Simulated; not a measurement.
# Re2B4, r2SCAN: a self-consistent calculation at fixed positions

Program: an electronic-structure code (development build), plane waves with its own PAW datasets. The cell is a known structure type with other elements put in, at an estimated volume. It was generated, and needn't be a real material.

## Input

Lengths are in Å, energies in eV and positions fractional. Keys for the starting density, mixing and convergence are left out.

```yaml
crystal:
  lattice:
    - [4.685558, 0.0, 0.0]
    - [0.0, 2.872955, 0.0]
    - [0.0, 0.0, 4.077356]
  atoms:
    - { symbol: Re, position: [0.0, 0.0, 0.1535] }
    - { symbol: Re, position: [0.5, 0.5, 0.8465] }
    - { symbol: B, position: [0.808, 0.0, 0.632] }
    - { symbol: B, position: [0.192, 0.0, 0.632] }
    - { symbol: B, position: [0.308, 0.5, 0.368] }
    - { symbol: B, position: [0.692, 0.5, 0.368] }
kpoints:
  mp_grid: { grid: [4, 6, 5], shift: [0.5, 0.5, 0.5] }
magnetization:
  spin_polarized: false
scf:
  occupations: { method: gaussian, width: 0.0198 }
  lower_state_search: "off"
hamiltonian:
  pseudopotentials: { kind: paw }
  xc: r2scan
basis:
  ecutwfc: 500
```

## Result

- Free energy: -22389.7910 eV per cell, -3731.6318 eV per atom (its zero depends on the PAW datasets)
- Energy extrapolated to zero smearing: -22389.7906 eV per cell
- Valence electrons: 42
- k-points at the start of the run: 18
- Spin: not polarised

Electrons near each atom are the smooth valence density's integral over a sphere (radii in Å: Re 1.40, B 1.15). The spheres may overlap, only waves up to 11 Å⁻¹ are summed, and the values aren't ionic charges.

| Atom | Electrons |
|---|---|
| Re 1 | 14.28 |
| Re 2 | 14.28 |
| B 3 | 3.48 |
| B 4 | 3.48 |
| B 5 | 3.48 |
| B 6 | 3.48 |

Long-wave Fourier components of the smooth valence density, as the integral over the cell of the density times exp(-iG·r), in electrons:

| h k l | d, Å | Re | Im |
|---|---|---|---|
| 0 0 1 | 4.077 | 6.75 | 0.00 |
| 1 0 1 | 3.076 | 0.00 | -12.4 |
| 1 0 -1 | 3.076 | 0.00 | 12.4 |
| 1 1 0 | 2.449 | 14.2 | 0.00 |
| 1 -1 0 | 2.449 | 14.2 | 0.00 |
| 0 1 1 | 2.349 | 0.00 | -7.34 |
| 0 1 -1 | 2.349 | 0.00 | 7.34 |
| 2 0 0 | 2.343 | 9.39 | 0.00 |
| 1 1 1 | 2.099 | 4.98 | 0.00 |
| 1 1 -1 | 2.099 | 4.98 | 0.00 |
| 1 -1 1 | 2.099 | 4.98 | 0.00 |
| 1 -1 -1 | 2.099 | 4.98 | 0.00 |
| 0 0 2 | 2.039 | -3.69 | 0.00 |
| 2 0 1 | 2.031 | 6.40 | 0.00 |

This state isn't known to be the ground state.
